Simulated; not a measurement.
# CaAsBi3, r2SCAN: a self-consistent calculation at fixed positions

Program: an electronic-structure code (development build), plane waves with its own PAW datasets. The cell is a stack of two films. It was generated, and needn't be a real material.

## Input

Lengths are in Å, energies in eV and positions fractional. Keys for the starting density, mixing and convergence are left out.

```yaml
crystal:
  lattice:
    - [3.740828, -0.052194, 0.02964]
    - [-1.534558, -3.417993, 0.052371]
    - [0.092377, -0.224357, 12.086142]
  atoms:
    - { symbol: Ca, position: [0.142358, 0.131105, 0.22637] }
    - { symbol: As, position: [0.816482, 0.409978, 0.097414] }
    - { symbol: Bi, position: [0.857688, 0.886574, 0.471421] }
    - { symbol: Bi, position: [0.362099, 0.459009, 0.637302] }
    - { symbol: Bi, position: [0.625785, 0.828213, 0.884977] }
kpoints:
  mp_grid: { grid: [5, 5, 2], shift: [0.0, 0.0, 0.0] }
magnetization:
  spin_polarized: false
scf:
  occupations: { method: fermi_dirac, width: 0.0112 }
  lower_state_search: "off"
hamiltonian:
  pseudopotentials: { kind: paw }
  xc: r2scan
basis:
  ecutwfc: 500
```

## Result

- Free energy: -43917.9442 eV per cell, -8783.5888 eV per atom (its zero depends on the PAW datasets)
- Energy extrapolated to zero smearing: -43917.9430 eV per cell
- Valence electrons: 70
- k-points at the start of the run: 26
- Spin: not polarised

Electrons near each atom are the smooth valence density's integral over a sphere (radii in Å: Ca 1.40, As 1.40, Bi 1.40). The spheres may overlap, only waves up to 11 Å⁻¹ are summed, and the values aren't ionic charges.

| Atom | Electrons |
|---|---|
| Ca 1 | 8.64 |
| As 2 | 14.06 |
| Bi 3 | 12.94 |
| Bi 4 | 12.87 |
| Bi 5 | 12.61 |

Long-wave Fourier components of the smooth valence density, as its integral over the cell times exp(-iG·r), in electrons:

| h k l | d, Å | Re | Im |
|---|---|---|---|
| 0 0 1 | 12.079 | 0.74 | -0.03 |
| 0 0 2 | 6.039 | 8.04 | -10.8 |
| 0 0 3 | 4.026 | -12.0 | 3.14 |
| 0 1 0 | 3.437 | -2.68 | 1.01 |
| 1 0 0 | 3.433 | 1.94 | 11.7 |
| 0 1 1 | 3.339 | -15.0 | -7.64 |
| 1 0 1 | 3.328 | 1.05 | -6.09 |
| 1 0 -1 | 3.277 | -5.33 | 24.8 |
| 0 1 -1 | 3.274 | 5.24 | -0.11 |
| 1 -1 0 | 3.129 | 14.4 | 7.81 |
| 0 1 2 | 3.036 | -16.4 | 28.7 |
| 1 -1 -1 | 3.034 | -4.47 | -7.76 |
| 1 -1 1 | 3.024 | -28.1 | 1.05 |
| 1 0 2 | 3.023 | -3.60 | 11.2 |

This state isn't known to be the ground state.
